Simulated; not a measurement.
# Si2Pt2Th, r2SCAN: a self-consistent calculation at fixed positions

Program: an electronic-structure code (development build), plane waves with its own PAW datasets. The cell is a known structure type with other elements put in, at an estimated volume, with no exact symmetry. It was generated, and needn't be a real material.

## Input

Lengths are in Å, energies in eV and positions fractional. Keys for the starting density, mixing and convergence are left out.

```yaml
crystal:
  lattice:
    - [0.05626018, 4.34206088, -0.07508985]
    - [4.26759333, 0.05626018, 0.06703304]
    - [2.08485657, 2.28549298, -4.88646533]
  atoms:
    - { symbol: Si, position: [0.378307, 0.364061, 0.256026] }
    - { symbol: Si, position: [0.615826, 0.603689, 0.746762] }
    - { symbol: Pt, position: [0.735437, 0.255529, 0.500593] }
    - { symbol: Pt, position: [0.273181, 0.762109, 0.499998] }
    - { symbol: Th, position: [0.005, 0.021666, 0.00022] }
kpoints:
  mp_grid: { grid: [5, 5, 4], shift: [0.5, 0.5, 0.0] }
magnetization:
  spin_polarized: false
scf:
  occupations: { method: gaussian, width: 0.0972 }
  lower_state_search: "off"
hamiltonian:
  pseudopotentials: { kind: paw }
  xc: r2scan
basis:
  ecutwfc: 500
```

## Result

- Free energy: -39601.3789 eV per cell, -7920.2758 eV per atom (its zero depends on the PAW datasets)
- Energy extrapolated to zero smearing: -39601.3757 eV per cell
- Valence electrons: 56
- k-points at the start of the run: 51
- Spin: not polarised

Electrons near each atom are the smooth valence density's integral over a sphere (radii in Å: Si 1.40, Pt 1.40, Th 1.40). The spheres may overlap, only waves up to 11 Å⁻¹ are summed, and the values aren't ionic charges.

| Atom | Electrons |
|---|---|
| Si 1 | 3.79 |
| Si 2 | 3.83 |
| Pt 3 | 17.33 |
| Pt 4 | 17.31 |
| Th 5 | 8.48 |

Long-wave Fourier components of the smooth valence density, as its integral over the cell times exp(-iG·r), in electrons:

| h k l | d, Å | Re | Im |
|---|---|---|---|
| 0 0 1 | 4.878 | -22.1 | 0.05 |
| 1 0 1 | 4.018 | 6.60 | -0.32 |
| 0 1 0 | 3.955 | 3.62 | -1.15 |
| 1 0 0 | 3.913 | -0.10 | -0.15 |
| 0 1 1 | 3.862 | 2.74 | -1.02 |
| 1 1 1 | 3.083 | -15.9 | 1.50 |
| 1 -1 0 | 3.001 | -15.9 | -0.43 |
| 1 0 2 | 2.648 | 1.67 | -0.03 |
| 0 1 -1 | 2.627 | 3.19 | -0.25 |
| 1 -1 1 | 2.612 | 21.4 | 0.80 |
| 1 1 2 | 2.609 | 21.1 | -2.11 |
| 1 1 0 | 2.604 | 21.3 | -1.98 |
| 1 0 -1 | 2.559 | 5.51 | -0.11 |
| 0 1 2 | 2.547 | 3.60 | -0.29 |

This state isn't known to be the ground state.
